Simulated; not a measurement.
# Si2CPd2, r2SCAN: a self-consistent calculation at fixed positions

Program: an electronic-structure code (development build), plane waves with its own PAW datasets. The cell is a known structure type with other elements put in, at an estimated volume. It was generated, and needn't be a real material.

## Input

Lengths are in Å, energies in eV and positions fractional. Keys for the starting density, mixing and convergence are left out.

```yaml
crystal:
  lattice:
    - [0.0, 3.7200503, 0.0]
    - [3.7200503, 0.0, 0.0]
    - [1.86002565, 1.86002565, -4.50160897]
  atoms:
    - { symbol: Si, position: [0.384, 0.384, 0.232] }
    - { symbol: Si, position: [0.616, 0.616, 0.768] }
    - { symbol: C, position: [0.0, 0.0, 0.0] }
    - { symbol: Pd, position: [0.75, 0.25, 0.5] }
    - { symbol: Pd, position: [0.25, 0.75, 0.5] }
kpoints:
  mp_grid: { grid: [5, 5, 4], shift: [0.5, 0.5, 0.0] }
magnetization:
  spin_polarized: false
scf:
  occupations: { method: fermi_dirac, width: 0.0111 }
  lower_state_search: "off"
hamiltonian:
  pseudopotentials: { kind: paw }
  xc: r2scan
basis:
  ecutwfc: 500
```

## Result

- Free energy: -15494.9040 eV per cell, -3098.9808 eV per atom (its zero depends on the PAW datasets)
- Energy extrapolated to zero smearing: -15494.9032 eV per cell
- Valence electrons: 48
- k-points at the start of the run: 33
- Spin: not polarised

Electrons near each atom are the smooth valence density's integral over a sphere (radii in Å: Si 1.40, C 1.06, Pd 1.40). The spheres may overlap, only waves up to 11 Å⁻¹ are summed, and the values aren't ionic charges.

| Atom | Electrons |
|---|---|
| Si 1 | 4.63 |
| Si 2 | 4.63 |
| C 3 | 3.13 |
| Pd 4 | 18.19 |
| Pd 5 | 18.19 |

Long-wave Fourier components of the smooth valence density, as its integral over the cell times exp(-iG·r), in electrons:

| h k l | d, Å | Re | Im |
|---|---|---|---|
| 0 0 1 | 4.502 | -25.6 | 0.00 |
| 0 1 0 | 3.438 | 0.28 | 0.00 |
| 0 1 1 | 3.438 | 0.29 | 0.00 |
| 1 0 0 | 3.438 | 0.28 | 0.00 |
| 1 0 1 | 3.438 | 0.29 | 0.00 |
| 1 1 1 | 2.631 | -17.5 | 0.00 |
| 1 -1 0 | 2.631 | -17.5 | 0.00 |
| 0 1 2 | 2.336 | 1.95 | 0.00 |
| 1 0 2 | 2.336 | 1.95 | 0.00 |
| 0 1 -1 | 2.336 | 1.94 | 0.00 |
| 1 0 -1 | 2.336 | 1.94 | 0.00 |
| 1 1 2 | 2.271 | 19.1 | 0.00 |
| 1 1 0 | 2.271 | 19.1 | 0.00 |
| 1 -1 1 | 2.271 | 19.1 | 0.00 |

This state isn't known to be the ground state.
